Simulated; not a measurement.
# Se8P2Cu6, PBE: a self-consistent calculation at fixed positions

Program: an electronic-structure code (development build), plane waves with its own PAW datasets. The cell is disordered. It was generated, and needn't be a real material.

## Input

Lengths are in Å, energies in eV and positions fractional. Keys for the starting density, mixing and convergence are left out.

```yaml
crystal:
  lattice:
    - [7.02234, -0.172438, -1.395447]
    - [-0.331416, 7.613599, -0.743451]
    - [0.598042, 0.586903, 6.170447]
  atoms:
    - { symbol: Se, position: [0.100322, 0.858382, 0.924989] }
    - { symbol: Se, position: [0.256334, 0.287048, 0.529705] }
    - { symbol: P, position: [0.158383, 0.944709, 0.523661] }
    - { symbol: P, position: [0.571086, 0.41311, 0.311575] }
    - { symbol: Se, position: [0.461931, 0.83397, 0.837986] }
    - { symbol: Se, position: [0.824884, 0.383788, 0.026672] }
    - { symbol: Cu, position: [0.626468, 0.148898, 0.722987] }
    - { symbol: Cu, position: [0.447171, 0.051969, 0.291732] }
    - { symbol: Cu, position: [0.19837, 0.223193, 0.967638] }
    - { symbol: Cu, position: [0.645271, 0.752368, 0.467887] }
    - { symbol: Se, position: [0.527541, 0.496141, 0.758121] }
    - { symbol: Se, position: [0.016304, 0.512047, 0.696359] }
    - { symbol: Se, position: [0.879615, 0.230449, 0.421121] }
    - { symbol: Se, position: [0.302615, 0.577529, 0.075821] }
    - { symbol: Cu, position: [0.988002, 0.668101, 0.284013] }
    - { symbol: Cu, position: [0.782869, 0.9643, 0.105652] }
kpoints:
  mp_grid: { grid: [3, 3, 3], shift: [0.0, 0.5, 0.5] }
magnetization:
  spin_polarized: false
scf:
  occupations: { method: fermi_dirac }
  lower_state_search: "off"
hamiltonian:
  pseudopotentials: { kind: paw }
  xc: pbe
basis:
  ecutwfc: 420
```

## Result

- Free energy: -85005.5530 eV per cell, -5312.8471 eV per atom (its zero depends on the PAW datasets)
- Energy extrapolated to zero smearing: -85005.4029 eV per cell
- Valence electrons: 252
- k-points at the start of the run: 14
- Spin: not polarised

Electrons near each atom are the smooth valence density's integral over a sphere (radii in Å: Se 1.40, P 1.39, Cu 1.40). The spheres may overlap, only waves up to 11 Å⁻¹ are summed, and the values aren't ionic charges.

| Atom | Electrons |
|---|---|
| Se 1 | 14.81 |
| Se 2 | 14.80 |
| P 3 | 4.01 |
| P 4 | 4.09 |
| Se 5 | 14.80 |
| Se 6 | 14.79 |
| Cu 7 | 18.09 |
| Cu 8 | 18.05 |
| Cu 9 | 18.03 |
| Cu 10 | 18.01 |
| Se 11 | 14.83 |
| Se 12 | 14.77 |
| Se 13 | 14.79 |
| Se 14 | 14.82 |
| Cu 15 | 18.10 |
| Cu 16 | 18.05 |

Long-wave Fourier components of the smooth valence density, as the integral over the cell of the density times exp(-iG·r), in electrons:

| h k l | d, Å | Re | Im |
|---|---|---|---|
| 0 1 0 | 7.648 | 1.59 | -8.07 |
| 1 0 0 | 7.117 | -4.93 | 4.88 |
| 0 0 1 | 6.195 | 13.8 | 2.68 |
| 1 -1 0 | 5.340 | -16.5 | 10.4 |
| 1 1 0 | 5.089 | -26.6 | 9.95 |
| 1 0 -1 | 4.927 | 1.54 | 2.13 |
| 0 1 -1 | 4.841 | -6.63 | 21.4 |
| 0 1 1 | 4.787 | 17.5 | -8.13 |
| 1 0 1 | 4.454 | 21.6 | -35.8 |
| 1 -1 -1 | 4.189 | -0.03 | 1.93 |
| 1 1 -1 | 4.097 | 16.1 | -10.3 |
| 1 -1 1 | 3.915 | -6.33 | 2.74 |
| 0 2 0 | 3.824 | -12.5 | -6.38 |
| 1 1 1 | 3.786 | 41.9 | 21.8 |

This state isn't known to be the ground state.
